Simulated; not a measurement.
# Ca2S2Nd2Be4, a composed functional: a self-consistent calculation at fixed positions

Program: an electronic-structure code (development build), plane waves with its own PAW datasets. The cell is a stack of two films. It was generated, and needn't be a real material.

## Input

Lengths are in Å, energies in eV and positions fractional. Keys for the starting density, mixing and convergence are left out.

```yaml
crystal:
  lattice:
    - [3.917208, 0.008092, -0.085498]
    - [1.965612, 3.678019, -0.019061]
    - [-0.299126, 0.095698, 14.489367]
  atoms:
    - { symbol: Ca, position: [0.937107, 0.663435, 0.061939] }
    - { symbol: Ca, position: [0.273331, 0.977975, 0.29836] }
    - { symbol: S, position: [0.601884, 0.304144, 0.184098] }
    - { symbol: S, position: [0.930525, 0.659353, 0.417992] }
    - { symbol: Nd, position: [0.470667, 0.689062, 0.62868], spin: 3.0 }
    - { symbol: Nd, position: [0.825182, 0.005724, 0.852017], spin: -3.0 }
    - { symbol: Be, position: [0.798712, 0.022961, 0.68481] }
    - { symbol: Be, position: [0.137808, 0.357606, 0.912116] }
    - { symbol: Be, position: [0.163524, 0.355373, 0.571501] }
    - { symbol: Be, position: [0.467326, 0.691006, 0.795414] }
kpoints:
  mp_grid: { grid: [5, 5, 2], shift: [0.0, 0.0, 0.5] }
magnetization:
  spin_polarized: true
scf:
  occupations: { method: fermi_dirac }
hamiltonian:
  pseudopotentials: { kind: paw }
  xc: { exchange: b88, correlation: pbe }
basis:
  ecutwfc: 420
```

## Result

- Free energy: -20539.7204 eV per cell, -2053.9720 eV per atom (its zero depends on the PAW datasets)
- Energy extrapolated to zero smearing: -20539.5666 eV per cell
- Valence electrons: 68
- k-points at the start of the run: 25
- Spin: collinear
- Total spin moment of the cell: about 0.0 μB

Electrons near each atom are the smooth valence density's integral over a sphere (radii in Å: Ca 1.40, S 1.32, Nd 1.40, Be 1.31). The spheres may overlap, only waves up to 11 Å⁻¹ are summed, and the values aren't ionic charges. The spin moments are the program's own, from other spheres that don't overlap.

| Atom | Electrons | Spin moment, μB |
|---|---|---|
| Ca 1 | 8.44 | -0.01 |
| Ca 2 | 8.41 | 0.00 |
| S 3 | 5.35 | 0.00 |
| S 4 | 5.21 | 0.00 |
| Nd 5 | 11.96 | 2.97 |
| Nd 6 | 11.99 | -2.98 |
| Be 7 | 2.09 | 0.04 |
| Be 8 | 1.93 | -0.09 |
| Be 9 | 1.81 | 0.08 |
| Be 10 | 2.09 | -0.04 |

Long-wave Fourier components of the smooth valence density, as its integral over the cell times exp(-iG·r), in electrons:

| h k l | d, Å | Re | Im |
|---|---|---|---|
| 0 0 1 | 14.479 | 1.73 | 4.93 |
| 0 0 2 | 7.239 | -6.66 | -0.98 |
| 0 0 3 | 4.826 | 2.66 | 5.85 |
| 0 1 0 | 3.674 | 4.53 | 12.6 |
| 0 0 4 | 3.620 | -15.0 | -9.18 |
| 0 1 1 | 3.572 | -1.39 | -2.60 |
| 0 1 -1 | 3.550 | 6.27 | -5.41 |
| 1 1 0 | 3.461 | 1.99 | 1.45 |
| 1 0 0 | 3.449 | 1.42 | 4.39 |
| 1 1 -1 | 3.390 | 0.89 | 5.52 |
| 1 0 -1 | 3.388 | 15.6 | 11.2 |
| 1 1 1 | 3.343 | -4.56 | 18.5 |
| 1 0 1 | 3.322 | 2.10 | 5.11 |
| 0 1 2 | 3.294 | -4.67 | 18.9 |

This state isn't known to be the ground state. An open f shell has many self-consistent states, and a run often ends in a higher one.
